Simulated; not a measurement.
# ReF6K2, a composed functional: a self-consistent calculation at fixed positions

Program: an electronic-structure code (development build), plane waves with its own PAW datasets. The cell is a known structure type with other elements put in, at an estimated volume. It was generated, and needn't be a real material.

## Input

Lengths are in Å, energies in eV and positions fractional. Keys for the starting density, mixing and convergence are left out.

```yaml
crystal:
  lattice:
    - [2.87359, 4.9772, 0.0]
    - [-2.87359, 4.9772, 0.0]
    - [0.0, 0.0, 4.524492]
  atoms:
    - { symbol: Re, position: [0.0, 0.0, 0.0] }
    - { symbol: F, position: [0.3151, 0.8425, 0.2231] }
    - { symbol: F, position: [0.8424, 0.3151, 0.2231] }
    - { symbol: F, position: [0.8425, 0.8424, 0.2231] }
    - { symbol: F, position: [0.1576, 0.1575, 0.7769] }
    - { symbol: F, position: [0.1575, 0.6849, 0.7769] }
    - { symbol: F, position: [0.6849, 0.1576, 0.7769] }
    - { symbol: K, position: [0.3333, 0.3334, 0.2971] }
    - { symbol: K, position: [0.6667, 0.6666, 0.7029] }
kpoints:
  mp_grid: { grid: [4, 4, 4], shift: [0.0, 0.0, 0.0] }
magnetization:
  spin_polarized: false
scf:
  occupations: { method: gaussian, width: 0.0637 }
  lower_state_search: "off"
hamiltonian:
  pseudopotentials: { kind: paw }
  xc: { exchange: { slater: 0.7, rpw86: 0.3 }, correlation: lyp }
basis:
  ecutwfc: 420
```

## Result

- Free energy: -18408.2560 eV per cell, -2045.3618 eV per atom (its zero depends on the PAW datasets)
- Energy extrapolated to zero smearing: -18408.2303 eV per cell
- Valence electrons: 75
- k-points at the start of the run: 24
- Spin: not polarised

Electrons near each atom are the smooth valence density's integral over a sphere (radii in Å: Re 1.40, F 0.96, K 1.40). The spheres may overlap, only waves up to 11 Å⁻¹ are summed, and the values aren't ionic charges.

| Atom | Electrons |
|---|---|
| Re 1 | 15.18 |
| F 2 | 6.75 |
| F 3 | 6.75 |
| F 4 | 6.75 |
| F 5 | 6.75 |
| F 6 | 6.75 |
| F 7 | 6.75 |
| K 8 | 7.81 |
| K 9 | 7.81 |

Long-wave Fourier components of the smooth valence density, as its integral over the cell times exp(-iG·r), in electrons:

| h k l | d, Å | Re | Im |
|---|---|---|---|
| 0 1 0 | 4.977 | 13.6 | 0.00 |
| 1 0 0 | 4.977 | 13.6 | 0.00 |
| 1 1 0 | 4.977 | 13.6 | 0.00 |
| 0 0 1 | 4.524 | 13.5 | 0.00 |
| 0 1 1 | 3.348 | 11.3 | 0.00 |
| 0 1 -1 | 3.348 | 12.4 | 0.00 |
| 1 0 1 | 3.348 | 11.3 | 0.00 |
| 1 0 -1 | 3.348 | 12.4 | 0.00 |
| 1 1 1 | 3.348 | 12.4 | 0.00 |
| 1 1 -1 | 3.348 | 11.3 | 0.00 |
| 1 2 0 | 2.874 | 7.07 | -0.01 |
| 1 -1 0 | 2.874 | 7.07 | -0.01 |
| 2 1 0 | 2.874 | 7.07 | 0.01 |
| 0 2 0 | 2.489 | -11.9 | 0.00 |

This state isn't known to be the ground state.
